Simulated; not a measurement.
# CuGe7O16, PBE: a self-consistent calculation at fixed positions

Program: an electronic-structure code (development build), plane waves with its own PAW datasets. The cell is a crystal's, with a point defect. It was generated, and needn't be a real material.

## Input

Lengths are in Å, energies in eV and positions fractional. Keys for the starting density, mixing and convergence are left out.

```yaml
crystal:
  lattice:
    - [4.40946585, 4.40946585, 0.0]
    - [-4.40946585, 4.40946585, 0.0]
    - [0.0, 0.0, 5.82049492]
  atoms:
    - { symbol: Cu, position: [0.0, 0.0, 0.0], spin: 1.0 }
    - { symbol: Ge, position: [0.0, 0.0, 0.5] }
    - { symbol: Ge, position: [0.5, 0.5, 0.0] }
    - { symbol: Ge, position: [0.5, 0.5, 0.5] }
    - { symbol: Ge, position: [0.5, 0.0, 0.25] }
    - { symbol: Ge, position: [0.5, 0.0, 0.75] }
    - { symbol: Ge, position: [0.0, 0.5, 0.25] }
    - { symbol: Ge, position: [0.0, 0.5, 0.75] }
    - { symbol: O, position: [0.326322946, 0.0, 0.0] }
    - { symbol: O, position: [0.304, 0.0, 0.5] }
    - { symbol: O, position: [0.804, 0.5, 0.0] }
    - { symbol: O, position: [0.804, 0.5, 0.5] }
    - { symbol: O, position: [0.673677054, 0.0, 0.0] }
    - { symbol: O, position: [0.696, 0.0, 0.5] }
    - { symbol: O, position: [0.196, 0.5, 0.0] }
    - { symbol: O, position: [0.196, 0.5, 0.5] }
    - { symbol: O, position: [0.5, 0.696, 0.25] }
    - { symbol: O, position: [0.5, 0.696, 0.75] }
    - { symbol: O, position: [0.0, 0.210357512, 0.268313154] }
    - { symbol: O, position: [0.0, 0.210357512, 0.731686846] }
    - { symbol: O, position: [0.5, 0.304, 0.25] }
    - { symbol: O, position: [0.5, 0.304, 0.75] }
    - { symbol: O, position: [0.0, 0.789642488, 0.268313154] }
    - { symbol: O, position: [0.0, 0.789642488, 0.731686846] }
kpoints:
  mp_grid: { grid: [3, 3, 3], shift: [0.5, 0.5, 0.5] }
magnetization:
  spin_polarized: true
scf:
  occupations: { method: fermi_dirac, width: 0.0628 }
hamiltonian:
  pseudopotentials: { kind: paw }
  xc: pbe
basis:
  ecutwfc: 420
total_charge: -2
```

## Result

- Free energy: -45740.1824 eV per cell, -1905.8409 eV per atom (its zero depends on the PAW datasets)
- Energy extrapolated to zero smearing: -45740.1570 eV per cell
- Valence electrons: 215
- k-points at the start of the run: 8
- Spin: collinear

Electrons near each atom are the smooth valence density's integral over a sphere (radii in Å: Cu 1.40, Ge 1.40, O 0.95). The spheres may overlap, only waves up to 11 Å⁻¹ are summed, and the values aren't ionic charges. The spin moments are the program's own, from other spheres that don't overlap.

| Atom | Electrons | Spin moment, μB |
|---|---|---|
| Cu 1 | 19.06 | 0.62 |
| Ge 2 | 14.57 | 0.00 |
| Ge 3 | 14.45 | 0.00 |
| Ge 4 | 14.48 | 0.00 |
| Ge 5 | 14.83 | 0.00 |
| Ge 6 | 14.83 | 0.00 |
| Ge 7 | 14.83 | 0.00 |
| Ge 8 | 14.83 | 0.00 |
| O 9 | 5.88 | 0.06 |
| O 10 | 5.85 | 0.00 |
| O 11 | 5.85 | 0.00 |
| O 12 | 5.87 | 0.01 |
| O 13 | 5.88 | 0.06 |
| O 14 | 5.85 | 0.00 |
| O 15 | 5.85 | 0.00 |
| O 16 | 5.87 | 0.01 |
| O 17 | 5.85 | 0.00 |
| O 18 | 5.85 | 0.00 |
| O 19 | 5.85 | 0.05 |
| O 20 | 5.85 | 0.05 |
| O 21 | 5.85 | 0.00 |
| O 22 | 5.85 | 0.00 |
| O 23 | 5.85 | 0.05 |
| O 24 | 5.85 | 0.05 |

Long-wave Fourier components of the smooth valence density, as its integral over the cell times exp(-iG·r), in electrons:

| h k l | d, Å | Re | Im |
|---|---|---|---|
| 0 1 0 | 6.236 | 3.38 | 0.00 |
| 1 0 0 | 6.236 | 3.98 | 0.00 |
| 0 0 1 | 5.821 | 2.71 | 0.00 |
| 1 1 0 | 4.410 | 2.03 | 0.00 |
| 1 -1 0 | 4.410 | 2.03 | 0.00 |
| 0 1 1 | 4.255 | 4.87 | 0.00 |
| 0 1 -1 | 4.255 | 4.87 | 0.00 |
| 1 0 1 | 4.255 | 1.41 | 0.00 |
| 1 0 -1 | 4.255 | 1.41 | 0.00 |
| 1 1 1 | 3.515 | 3.32 | 0.00 |
| 1 1 -1 | 3.515 | 3.32 | 0.00 |
| 1 -1 1 | 3.515 | 3.32 | 0.00 |
| 1 -1 -1 | 3.515 | 3.32 | 0.00 |
| 0 2 0 | 3.118 | 88.2 | 0.00 |

This state isn't known to be the ground state.
